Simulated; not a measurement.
# FeCo2S4, PBEsol: a self-consistent calculation at fixed positions

Program: an electronic-structure code (development build), plane waves with its own PAW datasets. The cell is a known structure type with other elements put in, at an estimated volume. It was generated, and needn't be a real material.

## Input

Lengths are in Å, energies in eV and positions fractional. Keys for the starting density, mixing and convergence are left out.

```yaml
crystal:
  lattice:
    - [0.0, 5.12406337, 0.0]
    - [5.12406337, 0.0, 0.0]
    - [2.56203118, 2.56203118, -5.07471268]
  atoms:
    - { symbol: Fe, position: [0.0, 0.0, 0.0], spin: 4, spin_axis: [0.41088, 0.41088, -0.81385] }
    - { symbol: Co, position: [0.75, 0.25, 0.5], spin: -3, spin_axis: [0.41088, 0.41088, -0.81385] }
    - { symbol: S, position: [0.38, 0.39, 0.74] }
    - { symbol: S, position: [0.61, 0.12, 0.26] }
    - { symbol: S, position: [0.88, 0.87, 0.74] }
    - { symbol: S, position: [0.13, 0.62, 0.26] }
    - { symbol: Co, position: [0.5, 0.5, 0.0], spin: 3, spin_axis: [0.41088, 0.41088, -0.81385] }
kpoints:
  mp_grid: { grid: [4, 4, 4], shift: [0.0, 0.0, 0.5] }
magnetization:
  noncollinear: true
  spin_orbit: false
scf:
  occupations: { method: fermi_dirac }
hamiltonian:
  pseudopotentials: { kind: paw }
  xc: pbesol
basis:
  ecutwfc: 420
```

## Result

- Free energy: -18176.0405 eV per cell, -2596.5772 eV per atom (its zero depends on the PAW datasets)
- Energy extrapolated to zero smearing: -18175.9401 eV per cell
- Valence electrons: 74
- k-points at the start of the run: 64 (the crystal's symmetry wasn't imposed)
- Spin: spinor wavefunctions
- Total spin moment of the cell: about (0.0, -0.1, -0.1) μB

Electrons near each atom are the smooth valence density's integral over a sphere (radii in Å: Fe 1.40, Co 1.39, S 1.32). The spheres may overlap, only waves up to 11 Å⁻¹ are summed, and the values aren't ionic charges. The spin moments are the program's own, under a smooth weight round each atom that overlaps its neighbours', so an atom can show some of a neighbour's spin and they needn't add up to the total.

| Atom | Electrons | Spin moment (x, y, z), μB |
|---|---|---|
| Fe 1 | 15.67 | 1.05, 1.01, -2.09 |
| Co 2 | 16.88 | -0.55, 0.07, 1.22 |
| S 3 | 5.38 | -0.02, -0.02, 0.04 |
| S 4 | 5.38 | -0.02, -0.02, 0.04 |
| S 5 | 5.38 | -0.02, -0.02, 0.04 |
| S 6 | 5.38 | -0.02, -0.02, 0.04 |
| Co 7 | 16.88 | -0.41, -1.05, 0.68 |

Long-wave Fourier components of the smooth valence density, as the integral over the cell of the density times exp(-iG·r), in electrons:

| h k l | d, Å | Re | Im |
|---|---|---|---|
| 0 0 1 | 5.075 | 12.8 | 0.00 |
| 0 1 0 | 4.574 | -1.49 | -14.3 |
| 1 0 0 | 4.574 | -1.49 | 14.3 |
| 0 1 1 | 4.574 | -1.49 | 14.3 |
| 1 0 1 | 4.574 | -1.49 | -14.3 |
| 1 -1 0 | 3.623 | 12.4 | 0.00 |
| 1 1 1 | 3.623 | 12.4 | 0.00 |
| 1 1 0 | 2.949 | 36.0 | 9.94 |
| 1 -1 1 | 2.949 | 36.0 | 9.94 |
| 1 -1 -1 | 2.949 | 36.0 | -9.94 |
| 1 1 2 | 2.949 | 36.0 | -9.94 |
| 0 1 -1 | 2.823 | -0.97 | 12.3 |
| 1 0 -1 | 2.823 | -0.97 | -12.3 |
| 0 1 2 | 2.823 | -0.97 | -12.3 |

This state isn't known to be the ground state.
